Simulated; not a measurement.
# Os8Zr4, r2SCAN: a self-consistent calculation at fixed positions

Program: an electronic-structure code (development build), plane waves with its own PAW datasets. The cell is strained, with displaced atoms. It was generated, and needn't be a real material.

## Input

Lengths are in Å, energies in eV and positions fractional. Keys for the starting density, mixing and convergence are left out.

```yaml
crystal:
  lattice:
    - [5.159579, 0.025863, -0.031733]
    - [-2.557392, 4.448897, 0.023638]
    - [-0.05214, 0.014746, 8.633463]
  atoms:
    - { symbol: Os, position: [0.832937, 0.676566, 0.26065] }
    - { symbol: Os, position: [0.170443, 0.831662, 0.744973] }
    - { symbol: Os, position: [0.347654, 0.166037, 0.24784] }
    - { symbol: Os, position: [0.157925, 0.329426, 0.761846] }
    - { symbol: Os, position: [0.815998, 0.136652, 0.249827] }
    - { symbol: Os, position: [0.671895, 0.835979, 0.744678] }
    - { symbol: Zr, position: [0.326266, 0.673685, 0.052722] }
    - { symbol: Zr, position: [0.65564, 0.321141, 0.548394] }
    - { symbol: Zr, position: [0.309169, 0.643571, 0.450348] }
    - { symbol: Zr, position: [0.678445, 0.344199, 0.928082] }
    - { symbol: Os, position: [0.992282, 0.010384, 0.011798] }
    - { symbol: Os, position: [0.028683, 0.019426, 0.505046] }
kpoints:
  mp_grid: { grid: [4, 4, 2], shift: [0.5, 0.0, 0.0] }
magnetization:
  spin_polarized: false
scf:
  occupations: { method: fermi_dirac }
  lower_state_search: "off"
hamiltonian:
  pseudopotentials: { kind: paw }
  xc: r2scan
basis:
  ecutwfc: 500
```

## Result

- Free energy: -107965.3651 eV per cell, -8997.1138 eV per atom (its zero depends on the PAW datasets)
- Energy extrapolated to zero smearing: -107965.2024 eV per cell
- Valence electrons: 176
- k-points at the start of the run: 16
- Spin: not polarised

Electrons near each atom are the smooth valence density's integral over a sphere (radii in Å: Os 1.40, Zr 1.40). The spheres may overlap, only waves up to 11 Å⁻¹ are summed, and the values aren't ionic charges.

| Atom | Electrons |
|---|---|
| Os 1 | 15.25 |
| Os 2 | 15.24 |
| Os 3 | 15.23 |
| Os 4 | 15.27 |
| Os 5 | 15.32 |
| Os 6 | 15.19 |
| Zr 7 | 10.03 |
| Zr 8 | 10.09 |
| Zr 9 | 10.08 |
| Zr 10 | 10.04 |
| Os 11 | 15.21 |
| Os 12 | 15.25 |

Long-wave Fourier components of the smooth valence density, as its integral over the cell times exp(-iG·r), in electrons:

| h k l | d, Å | Re | Im |
|---|---|---|---|
| 0 0 1 | 8.633 | -1.34 | 0.48 |
| 1 0 0 | 4.486 | 19.7 | -0.77 |
| 0 1 0 | 4.462 | 22.0 | -1.28 |
| 1 -1 0 | 4.447 | 18.9 | 0.93 |
| 0 0 2 | 4.316 | -22.9 | 0.48 |
| 1 0 -1 | 3.995 | -10.7 | 0.26 |
| 1 -1 -1 | 3.973 | 10.3 | 4.89 |
| 0 1 1 | 3.969 | -8.90 | -2.81 |
| 1 0 1 | 3.966 | 11.7 | 3.04 |
| 0 1 -1 | 3.958 | 9.25 | 2.91 |
| 1 -1 1 | 3.934 | -10.8 | 1.52 |
| 1 0 -2 | 3.124 | 3.55 | -3.78 |
| 1 -1 -2 | 3.116 | -1.27 | 1.74 |
| 0 1 2 | 3.108 | -0.48 | -8.17 |

This state isn't known to be the ground state.
